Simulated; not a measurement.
# Ti6Ir2, PBE: a self-consistent calculation at fixed positions

Program: an electronic-structure code (development build), plane waves with its own PAW datasets. The cell is a known structure type with other elements put in, at an estimated volume. It was generated, and needn't be a real material.

## Input

Lengths are in Å, energies in eV and positions fractional. Keys for the starting density, mixing and convergence are left out.

```yaml
crystal:
  lattice:
    - [4.936617, 0.0, 0.0]
    - [0.0, 4.936617, 0.0]
    - [0.0, 0.0, 4.936617]
  atoms:
    - { symbol: Ti, position: [0.25, 0.0, 0.5] }
    - { symbol: Ti, position: [0.5, 0.75, 0.0] }
    - { symbol: Ti, position: [0.75, 0.0, 0.5] }
    - { symbol: Ti, position: [0.5, 0.25, 0.0] }
    - { symbol: Ti, position: [0.0, 0.5, 0.75] }
    - { symbol: Ti, position: [0.0, 0.5, 0.25] }
    - { symbol: Ir, position: [0.0, 0.0, 0.0] }
    - { symbol: Ir, position: [0.5, 0.5, 0.5] }
kpoints:
  mp_grid: { grid: [4, 4, 4], shift: [0.5, 0.5, 0.5] }
magnetization:
  spin_polarized: false
scf:
  occupations: { method: gaussian, width: 0.1296 }
  lower_state_search: "off"
hamiltonian:
  pseudopotentials: { kind: paw }
  xc: pbe
basis:
  ecutwfc: 420
```

## Result

- Free energy: -38873.1147 eV per cell, -4859.1393 eV per atom (its zero depends on the PAW datasets)
- Energy extrapolated to zero smearing: -38873.0654 eV per cell
- Valence electrons: 106
- k-points at the start of the run: 4
- Spin: not polarised

Electrons near each atom are the smooth valence density's integral over a sphere (radii in Å: Ti 1.40, Ir 1.40). The spheres may overlap, only waves up to 11 Å⁻¹ are summed, and the values aren't ionic charges.

| Atom | Electrons |
|---|---|
| Ti 1 | 11.25 |
| Ti 2 | 11.25 |
| Ti 3 | 11.25 |
| Ti 4 | 11.25 |
| Ti 5 | 11.25 |
| Ti 6 | 11.25 |
| Ir 7 | 16.15 |
| Ir 8 | 16.15 |

Long-wave Fourier components of the smooth valence density, as its integral over the cell times exp(-iG·r), in electrons:

| h k l | d, Å | Re | Im |
|---|---|---|---|
| 0 1 1 | 3.491 | 6.33 | 0.00 |
| 0 1 -1 | 3.491 | 6.33 | 0.00 |
| 1 0 1 | 3.491 | 6.33 | 0.00 |
| 1 0 -1 | 3.491 | 6.33 | 0.00 |
| 1 1 0 | 3.491 | 6.33 | 0.00 |
| 1 -1 0 | 3.491 | 6.33 | 0.00 |
| 0 0 2 | 2.468 | 28.2 | 0.00 |
| 0 2 0 | 2.468 | 28.2 | 0.00 |
| 2 0 0 | 2.468 | 28.2 | 0.00 |
| 0 1 2 | 2.208 | 21.7 | 0.00 |
| 0 1 -2 | 2.208 | 21.7 | 0.00 |
| 0 2 1 | 2.208 | -21.7 | 0.00 |
| 0 2 -1 | 2.208 | -21.7 | 0.00 |
| 1 0 2 | 2.208 | -21.7 | 0.00 |

This state isn't known to be the ground state.
